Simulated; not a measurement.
# Sb4As2S4, PBE: a self-consistent calculation at fixed positions

Program: an electronic-structure code (development build), plane waves with its own PAW datasets. The cell is strained, with displaced atoms. It was generated, and needn't be a real material.

## Input

Lengths are in Å, energies in eV and positions fractional. Keys for the starting density, mixing and convergence are left out.

```yaml
crystal:
  lattice:
    - [-0.130453, 4.055574, 0.086954]
    - [5.657017, -2.204899, -0.232741]
    - [0.283486, 1.781224, -11.397203]
  atoms:
    - { symbol: Sb, position: [0.976711, 0.731338, 0.820955] }
    - { symbol: Sb, position: [0.08024, 0.266278, 0.164726] }
    - { symbol: Sb, position: [0.908282, 0.242753, 0.587311] }
    - { symbol: Sb, position: [0.149045, 0.759873, 0.387103] }
    - { symbol: As, position: [0.398752, 0.751901, 0.981911] }
    - { symbol: As, position: [0.619321, 0.227053, 0.014564] }
    - { symbol: S, position: [0.186202, 0.186008, 0.777968] }
    - { symbol: S, position: [0.767028, 0.810478, 0.215055] }
    - { symbol: S, position: [0.616685, 0.788016, 0.593211] }
    - { symbol: S, position: [0.416326, 0.251068, 0.42205] }
kpoints:
  mp_grid: { grid: [5, 3, 2], shift: [0.5, 0.5, 0.0] }
magnetization:
  spin_polarized: false
scf:
  occupations: { method: fermi_dirac, width: 0.0169 }
  lower_state_search: "off"
hamiltonian:
  pseudopotentials: { kind: paw }
  xc: pbe
basis:
  ecutwfc: 420
```

## Result

- Free energy: -39259.0538 eV per cell, -3925.9054 eV per atom (its zero depends on the PAW datasets)
- Energy extrapolated to zero smearing: -39259.0536 eV per cell
- Valence electrons: 114
- k-points at the start of the run: 16
- Spin: not polarised

Electrons near each atom are the smooth valence density's integral over a sphere (radii in Å: Sb 1.40, As 1.40, S 1.32). The spheres may overlap, only waves up to 11 Å⁻¹ are summed, and the values aren't ionic charges.

| Atom | Electrons |
|---|---|
| Sb 1 | 12.94 |
| Sb 2 | 13.01 |
| Sb 3 | 12.88 |
| Sb 4 | 12.73 |
| As 5 | 13.86 |
| As 6 | 13.89 |
| S 7 | 5.18 |
| S 8 | 5.17 |
| S 9 | 5.17 |
| S 10 | 5.19 |

Long-wave Fourier components of the smooth valence density, as its integral over the cell times exp(-iG·r), in electrons:

| h k l | d, Å | Re | Im |
|---|---|---|---|
| 0 0 1 | 11.415 | 11.8 | -0.36 |
| 0 0 2 | 5.708 | 15.2 | -0.31 |
| 0 1 0 | 5.575 | 5.32 | -0.03 |
| 0 1 1 | 5.138 | -6.54 | 0.97 |
| 0 1 -1 | 4.891 | 5.50 | 0.59 |
| 0 1 2 | 4.119 | -32.4 | -6.43 |
| 0 1 -2 | 3.870 | 33.8 | -4.21 |
| 1 -1 0 | 3.865 | -14.1 | 4.50 |
| 0 0 3 | 3.805 | 3.75 | -0.80 |
| 1 -1 1 | 3.790 | 0.11 | -0.47 |
| 1 0 0 | 3.692 | 12.5 | -4.23 |
| 1 0 1 | 3.673 | -23.0 | 3.01 |
| 1 -1 -1 | 3.545 | -9.22 | 0.60 |
| 1 -1 2 | 3.377 | 6.46 | -0.98 |

This state isn't known to be the ground state.
